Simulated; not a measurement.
# Sr2Cr4, r2SCAN: a self-consistent calculation at fixed positions

Program: an electronic-structure code (development build), plane waves with its own PAW datasets. The cell is a known structure type with other elements put in, at an estimated volume. It was generated, and needn't be a real material.

## Input

Lengths are in Å, energies in eV and positions fractional. Keys for the starting density, mixing and convergence are left out.

```yaml
crystal:
  lattice:
    - [-2.34065658, 3.81783089, 3.83007547]
    - [4.68131215, 0.0, 0.0]
    - [2.34065658, 3.81783089, -3.83007547]
  atoms:
    - { symbol: Sr, position: [0.302, 0.052, 0.198] }
    - { symbol: Sr, position: [0.698, 0.948, 0.802] }
    - { symbol: Cr, position: [0.274, 0.335, 0.604] }
    - { symbol: Cr, position: [0.896, 0.335, 0.226] }
    - { symbol: Cr, position: [0.726, 0.665, 0.396] }
    - { symbol: Cr, position: [0.104, 0.665, 0.774] }
kpoints:
  mp_grid: { grid: [4, 5, 4], shift: [0.5, 0.5, 0.5] }
magnetization:
  spin_polarized: false
scf:
  occupations: { method: fermi_dirac, width: 0.0322 }
  lower_state_search: "off"
hamiltonian:
  pseudopotentials: { kind: paw }
  xc: r2scan
basis:
  ecutwfc: 500
```

## Result

- Free energy: -20631.0990 eV per cell, -3438.5165 eV per atom (its zero depends on the PAW datasets)
- Energy extrapolated to zero smearing: -20631.0876 eV per cell
- Valence electrons: 76
- k-points at the start of the run: 26
- Spin: not polarised

Electrons near each atom are the smooth valence density's integral over a sphere (radii in Å: Sr 1.40, Cr 1.40). The spheres may overlap, only waves up to 11 Å⁻¹ are summed, and the values aren't ionic charges.

| Atom | Electrons |
|---|---|
| Sr 1 | 8.12 |
| Sr 2 | 8.12 |
| Cr 3 | 13.09 |
| Cr 4 | 13.09 |
| Cr 5 | 13.09 |
| Cr 6 | 13.09 |

Long-wave Fourier components of the smooth valence density, as its integral over the cell times exp(-iG·r), in electrons:

| h k l | d, Å | Re | Im |
|---|---|---|---|
| 0 0 1 | 5.408 | -10.9 | 0.00 |
| 1 0 0 | 5.408 | 10.9 | 0.00 |
| 0 1 0 | 3.994 | -10.7 | 0.00 |
| 1 -1 -1 | 3.994 | -10.7 | 0.00 |
| 1 0 -1 | 3.830 | -11.3 | 0.00 |
| 1 0 1 | 3.818 | 19.2 | 0.00 |
| 0 1 -1 | 2.763 | 16.6 | 0.00 |
| 1 1 0 | 2.763 | -16.6 | 0.00 |
| 1 -1 -2 | 2.763 | 16.6 | 0.00 |
| 2 -1 -1 | 2.763 | -16.6 | 0.00 |
| 1 1 1 | 2.760 | -20.7 | 0.00 |
| 1 -1 1 | 2.760 | -20.7 | 0.00 |
| 0 1 2 | 2.760 | -20.7 | 0.00 |
| 2 -1 0 | 2.760 | -20.7 | 0.00 |

This state isn't known to be the ground state.
